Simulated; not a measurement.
# Pt4In2Sr4, PBE: a self-consistent calculation at fixed positions

Program: an electronic-structure code (development build), plane waves with its own PAW datasets. The cell is disordered. It was generated, and needn't be a real material.

## Input

Lengths are in Å, energies in eV and positions fractional. Keys for the starting density, mixing and convergence are left out.

```yaml
crystal:
  lattice:
    - [6.633068, 0.692309, -0.01158]
    - [-0.032217, 7.846936, -0.049157]
    - [0.203014, -0.175167, 5.451201]
  atoms:
    - { symbol: Pt, position: [0.61734, 0.553624, 0.019659] }
    - { symbol: Pt, position: [0.541087, 0.234165, 0.147985] }
    - { symbol: Pt, position: [0.212117, 0.079047, 0.992632] }
    - { symbol: Pt, position: [0.26036, 0.729884, 0.904734] }
    - { symbol: In, position: [0.344584, 0.712512, 0.400376] }
    - { symbol: In, position: [0.646734, 0.88827, 0.174618] }
    - { symbol: Sr, position: [0.847115, 0.768273, 0.658171] }
    - { symbol: Sr, position: [0.361879, 0.35822, 0.661073] }
    - { symbol: Sr, position: [0.051129, 0.450949, 0.179984] }
    - { symbol: Sr, position: [0.871918, 0.20929, 0.64633] }
kpoints:
  mp_grid: { grid: [3, 3, 4], shift: [0.0, 0.0, 0.0] }
magnetization:
  spin_polarized: false
scf:
  occupations: { method: gaussian, width: 0.2317 }
  lower_state_search: "off"
hamiltonian:
  pseudopotentials: { kind: paw }
  xc: pbe
basis:
  ecutwfc: 420
```

## Result

- Free energy: -75466.7989 eV per cell, -7546.6799 eV per atom (its zero depends on the PAW datasets)
- Energy extrapolated to zero smearing: -75466.7041 eV per cell
- Valence electrons: 138
- k-points at the start of the run: 19
- Spin: not polarised

Electrons near each atom are the smooth valence density's integral over a sphere (radii in Å: Pt 1.40, In 1.40, Sr 1.40). The spheres may overlap, only waves up to 11 Å⁻¹ are summed, and the values aren't ionic charges.

| Atom | Electrons |
|---|---|
| Pt 1 | 16.94 |
| Pt 2 | 16.88 |
| Pt 3 | 16.81 |
| Pt 4 | 16.92 |
| In 5 | 11.52 |
| In 6 | 11.52 |
| Sr 7 | 8.09 |
| Sr 8 | 8.15 |
| Sr 9 | 8.12 |
| Sr 10 | 8.04 |

Long-wave Fourier components of the smooth valence density, as its integral over the cell times exp(-iG·r), in electrons:

| h k l | d, Å | Re | Im |
|---|---|---|---|
| 0 1 0 | 7.801 | -5.75 | 7.52 |
| 1 0 0 | 6.632 | -25.3 | -13.5 |
| 0 0 1 | 5.450 | 39.6 | -8.89 |
| 1 1 0 | 5.325 | 12.7 | -4.89 |
| 1 -1 0 | 4.818 | 1.39 | -3.47 |
| 0 1 -1 | 4.559 | 7.01 | -0.49 |
| 0 1 1 | 4.382 | -3.19 | -2.95 |
| 1 0 1 | 4.287 | -4.63 | 10.2 |
| 1 0 -1 | 4.138 | -22.4 | -24.7 |
| 0 2 0 | 3.901 | -22.3 | -12.9 |
| 1 1 1 | 3.809 | 4.64 | -3.23 |
| 1 1 -1 | 3.808 | -1.90 | -28.0 |
| 1 -1 1 | 3.707 | 8.66 | -11.5 |
| 1 2 0 | 3.521 | -2.50 | 9.21 |

This state isn't known to be the ground state.
